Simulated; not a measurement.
# B3Ir4Eu2, a composed functional: a self-consistent calculation at fixed positions

Program: an electronic-structure code (development build), plane waves with its own PAW datasets. The cell is a crystal's, with a point defect. It was generated, and needn't be a real material.

## Input

Lengths are in Å, energies in eV and positions fractional. Keys for the starting density, mixing and convergence are left out.

```yaml
crystal:
  lattice:
    - [-0.014202, 4.685249, 3.094979]
    - [-0.09902, -4.505667, 2.815991]
    - [5.575633, -0.041349, -3.055943]
  atoms:
    - { symbol: B, position: [0.708719, 0.806996, 0.266869] }
    - { symbol: B, position: [0.310241, 0.214538, 0.760217] }
    - { symbol: B, position: [0.936662, 0.547008, 0.755241] }
    - { symbol: Ir, position: [0.757581, 0.497109, 0.997072] }
    - { symbol: Ir, position: [0.996325, 0.767605, 0.514117] }
    - { symbol: Ir, position: [0.237628, 0.520218, 0.007728] }
    - { symbol: Ir, position: [0.991521, 0.242414, 0.466958] }
    - { symbol: Eu, position: [0.360858, 0.110769, 0.227163] }
    - { symbol: Eu, position: [0.648352, 0.878247, 0.76134] }
kpoints:
  mp_grid: { grid: [4, 4, 3], shift: [0.0, 0.5, 0.5] }
magnetization:
  spin_polarized: false
scf:
  occupations: { method: fermi_dirac, width: 0.0103 }
  lower_state_search: "off"
hamiltonian:
  pseudopotentials: { kind: paw }
  xc:
    exchange: { pbe: { weight: 1.0, kappa: 0.857, mu: 0.1151 } }
    correlation: lda
basis:
  ecutwfc: 420
```

## Result

- Free energy: -65328.6850 eV per cell, -7258.7428 eV per atom (its zero depends on the PAW datasets)
- Energy extrapolated to zero smearing: -65328.6753 eV per cell
- Valence electrons: 111
- k-points at the start of the run: 24
- Spin: not polarised

Electrons near each atom are the smooth valence density's integral over a sphere (radii in Å: B 1.15, Ir 1.40, Eu 1.40). The spheres may overlap, only waves up to 11 Å⁻¹ are summed, and the values aren't ionic charges.

| Atom | Electrons |
|---|---|
| B 1 | 3.32 |
| B 2 | 3.05 |
| B 3 | 3.11 |
| Ir 4 | 16.31 |
| Ir 5 | 16.36 |
| Ir 6 | 16.25 |
| Ir 7 | 16.25 |
| Eu 8 | 14.81 |
| Eu 9 | 14.78 |

Long-wave Fourier components of the smooth valence density, as its integral over the cell times exp(-iG·r), in electrons:

| h k l | d, Å | Re | Im |
|---|---|---|---|
| 0 0 1 | 5.515 | 3.33 | 0.35 |
| 1 0 -1 | 4.674 | -8.87 | -2.63 |
| 1 0 0 | 4.596 | 13.2 | 2.47 |
| 1 -1 0 | 4.588 | 1.57 | -1.55 |
| 0 1 -1 | 4.494 | -9.28 | 2.82 |
| 0 1 0 | 4.358 | -6.11 | 2.54 |
| 1 -1 1 | 3.562 | -19.1 | -0.70 |
| 1 -1 -1 | 3.494 | 9.72 | -1.55 |
| 1 0 -2 | 3.016 | 36.5 | -3.40 |
| 0 1 -2 | 2.986 | -34.6 | 1.29 |
| 1 0 1 | 2.953 | -32.9 | -1.21 |
| 1 1 -1 | 2.950 | 1.75 | 1.17 |
| 0 1 1 | 2.869 | -32.1 | -1.16 |
| 0 0 2 | 2.758 | 14.4 | 0.85 |

This state isn't known to be the ground state.
